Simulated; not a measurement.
# Ir5Sr, PBE: a self-consistent calculation at fixed positions

Program: an electronic-structure code (development build), plane waves with its own PAW datasets. The cell is a known structure type with other elements put in, then strained and with its atoms displaced. It was generated, and needn't be a real material.

## Input

Lengths are in Å, energies in eV and positions fractional. Keys for the starting density, mixing and convergence are left out.

```yaml
crystal:
  lattice:
    - [5.55461, -0.012624, 0.246091]
    - [-2.788238, 4.489213, -0.081166]
    - [0.198989, 0.039103, 4.315446]
  atoms:
    - { symbol: Ir, position: [0.519179, 0.037714, 0.488643] }
    - { symbol: Ir, position: [0.492885, 0.511442, 0.490123] }
    - { symbol: Ir, position: [0.972055, 0.487337, 0.516513] }
    - { symbol: Ir, position: [0.363075, 0.699757, 0.016437] }
    - { symbol: Ir, position: [0.701225, 0.353556, 0.010707] }
    - { symbol: Sr, position: [0.036953, 0.036898, 0.983139] }
kpoints:
  mp_grid: { grid: [4, 4, 4], shift: [0.0, 0.0, 0.5] }
magnetization:
  spin_polarized: false
scf:
  occupations: { method: fermi_dirac }
  lower_state_search: "off"
hamiltonian:
  pseudopotentials: { kind: paw }
  xc: pbe
basis:
  ecutwfc: 420
```

## Result

- Free energy: -63219.6783 eV per cell, -10536.6131 eV per atom (its zero depends on the PAW datasets)
- Energy extrapolated to zero smearing: -63219.5378 eV per cell
- Valence electrons: 95
- k-points at the start of the run: 32
- Spin: not polarised

Electrons near each atom are the smooth valence density's integral over a sphere (radii in Å: Ir 1.40, Sr 1.40). The spheres may overlap, only waves up to 11 Å⁻¹ are summed, and the values aren't ionic charges.

| Atom | Electrons |
|---|---|
| Ir 1 | 16.34 |
| Ir 2 | 16.08 |
| Ir 3 | 16.25 |
| Ir 4 | 16.04 |
| Ir 5 | 16.26 |
| Sr 6 | 8.20 |

Long-wave Fourier components of the smooth valence density, as its integral over the cell times exp(-iG·r), in electrons:

| h k l | d, Å | Re | Im |
|---|---|---|---|
| 1 -1 0 | 4.724 | -21.1 | -0.78 |
| 1 0 0 | 4.699 | -19.6 | 4.37 |
| 0 1 0 | 4.482 | -18.9 | -2.71 |
| 0 0 1 | 4.302 | -6.27 | -1.90 |
| 1 0 1 | 3.319 | 5.47 | 2.27 |
| 1 -1 1 | 3.292 | 4.45 | 1.96 |
| 0 1 1 | 3.133 | 6.30 | 3.10 |
| 1 -1 -1 | 3.079 | 3.22 | 0.83 |
| 0 1 -1 | 3.075 | 5.08 | 2.82 |
| 1 0 -1 | 3.045 | 5.25 | -5.38 |
| 2 -1 0 | 2.769 | 12.9 | -9.24 |
| 1 -2 0 | 2.636 | 12.7 | -1.38 |
| 1 1 0 | 2.623 | 11.5 | -7.29 |
| 2 -1 1 | 2.430 | 25.6 | -2.80 |

This state isn't known to be the ground state.
